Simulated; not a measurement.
# IrTi, PBE0: a self-consistent calculation at fixed positions

Program: an electronic-structure code (development build), plane waves with its own PAW datasets. The cell is a crystal's, with a point defect. It was generated, and needn't be a real material.

## Input

Lengths are in Å, energies in eV and positions fractional. Keys for the starting density, mixing and convergence are left out.

```yaml
crystal:
  lattice:
    - [3.107324, -0.007311, 0.020835]
    - [-0.007311, 3.121216, -0.013014]
    - [0.020835, -0.013014, 3.138591]
  atoms:
    - { symbol: Ir, position: [0.592292, 0.538778, 0.443081], spin: 1.0 }
    - { symbol: Ti, position: [0.959669, 0.052017, 0.006687], spin: -1.0 }
kpoints:
  mp_grid: { grid: [6, 6, 6], shift: [0, 0, 0] }
magnetization:
  spin_polarized: true
scf:
  occupations: { method: fermi_dirac }
hamiltonian:
  pseudopotentials: { kind: paw }
  xc: pbe0
basis:
  ecutwfc: 420
```

## Result

- Free energy: -14434.6519 eV per cell, -7217.3260 eV per atom (its zero depends on the PAW datasets)
- Energy extrapolated to zero smearing: -14434.6469 eV per cell
- Valence electrons: 29
- k-points at the start of the run: 112
- Spin: collinear
- Total spin moment of the cell: about -0.3 μB

Electrons near each atom are the smooth valence density's integral over a sphere (radii in Å: Ir 1.40, Ti 1.40). The spheres may overlap, only waves up to 11 Å⁻¹ are summed, and the values aren't ionic charges. The spin moments are the program's own, from other spheres that don't overlap.

| Atom | Electrons | Spin moment, μB |
|---|---|---|
| Ir 1 | 16.25 | 0.06 |
| Ti 2 | 11.35 | -0.29 |

Long-wave Fourier components of the smooth valence density, as the integral over the cell of the density times exp(-iG·r), in electrons:

| h k l | d, Å | Re | Im |
|---|---|---|---|
| 0 0 1 | 3.138 | -2.24 | -4.02 |
| 0 1 0 | 3.121 | -2.99 | 0.09 |
| 1 0 0 | 3.107 | -1.41 | 7.66 |
| 1 0 1 | 2.223 | 11.9 | -0.35 |
| 0 1 -1 | 2.222 | 10.7 | -5.31 |
| 1 -1 0 | 2.207 | 10.8 | 0.70 |
| 0 1 1 | 2.204 | 11.5 | -1.16 |
| 1 1 0 | 2.197 | 9.83 | -5.27 |
| 1 0 -1 | 2.193 | 8.94 | -3.81 |
| 1 -1 1 | 1.819 | -1.03 | 2.04 |
| 1 1 1 | 1.803 | 0.05 | 1.56 |
| 1 1 -1 | 1.797 | 2.39 | 4.01 |
| 1 -1 -1 | 1.792 | -0.12 | 5.22 |
| 0 0 2 | 1.569 | 5.61 | 1.85 |

This state isn't known to be the ground state.
